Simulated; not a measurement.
# Hg6Sc2, a composed functional: a self-consistent calculation at fixed positions

Program: an electronic-structure code (development build), plane waves with its own PAW datasets. The cell is strained, with displaced atoms. It was generated, and needn't be a real material.

## Input

Lengths are in Å, energies in eV and positions fractional. Keys for the starting density, mixing and convergence are left out.

```yaml
crystal:
  lattice:
    - [6.511251, -0.057843, -0.033145]
    - [-3.305719, 5.717334, 0.020127]
    - [-0.024782, 0.003069, 4.889916]
  atoms:
    - { symbol: Hg, position: [0.801891, 0.643553, 0.227193] }
    - { symbol: Hg, position: [0.179946, 0.854119, 0.825716] }
    - { symbol: Hg, position: [0.363784, 0.235609, 0.244118] }
    - { symbol: Hg, position: [0.147436, 0.317529, 0.758684] }
    - { symbol: Hg, position: [0.91468, 0.203065, 0.283615] }
    - { symbol: Hg, position: [0.663867, 0.820233, 0.726933] }
    - { symbol: Sc, position: [0.324526, 0.63679, 0.292628] }
    - { symbol: Sc, position: [0.703635, 0.355413, 0.775214] }
kpoints:
  mp_grid: { grid: [3, 3, 4], shift: [0.5, 0.0, 0.5] }
magnetization:
  spin_polarized: false
scf:
  occupations: { method: fermi_dirac }
  lower_state_search: "off"
hamiltonian:
  pseudopotentials: { kind: paw }
  xc: { exchange: r2scan, correlation: pbesol }
basis:
  ecutwfc: 500
```

## Result

- Free energy: -87340.9586 eV per cell, -10917.6198 eV per atom (its zero depends on the PAW datasets)
- Energy extrapolated to zero smearing: -87340.8791 eV per cell
- Valence electrons: 142
- k-points at the start of the run: 18
- Spin: not polarised

Electrons near each atom are the smooth valence density's integral over a sphere (radii in Å: Hg 1.40, Sc 1.40). The spheres may overlap, only waves up to 11 Å⁻¹ are summed, and the values aren't ionic charges.

| Atom | Electrons |
|---|---|
| Hg 1 | 18.72 |
| Hg 2 | 18.61 |
| Hg 3 | 18.74 |
| Hg 4 | 18.75 |
| Hg 5 | 18.74 |
| Hg 6 | 18.64 |
| Sc 7 | 9.43 |
| Sc 8 | 9.34 |

Long-wave Fourier components of the smooth valence density, as its integral over the cell times exp(-iG·r), in electrons:

| h k l | d, Å | Re | Im |
|---|---|---|---|
| 1 -1 0 | 5.694 | 18.6 | 5.00 |
| 0 1 0 | 5.688 | -4.84 | -6.85 |
| 1 0 0 | 5.608 | 11.2 | -1.89 |
| 0 0 1 | 4.890 | 4.67 | -1.27 |
| 1 -1 -1 | 3.727 | 8.00 | -7.89 |
| 0 1 1 | 3.710 | -14.6 | 16.0 |
| 0 1 -1 | 3.706 | 17.1 | -7.42 |
| 1 0 -1 | 3.700 | -5.07 | -6.19 |
| 1 -1 1 | 3.692 | -11.1 | -21.8 |
| 1 0 1 | 3.671 | 10.3 | -4.96 |
| 1 -2 0 | 3.302 | -16.7 | 5.17 |
| 2 -1 0 | 3.255 | -10.4 | 12.5 |
| 1 1 0 | 3.252 | -14.2 | -13.5 |
| 2 -2 0 | 2.847 | -40.1 | 3.88 |

This state isn't known to be the ground state.
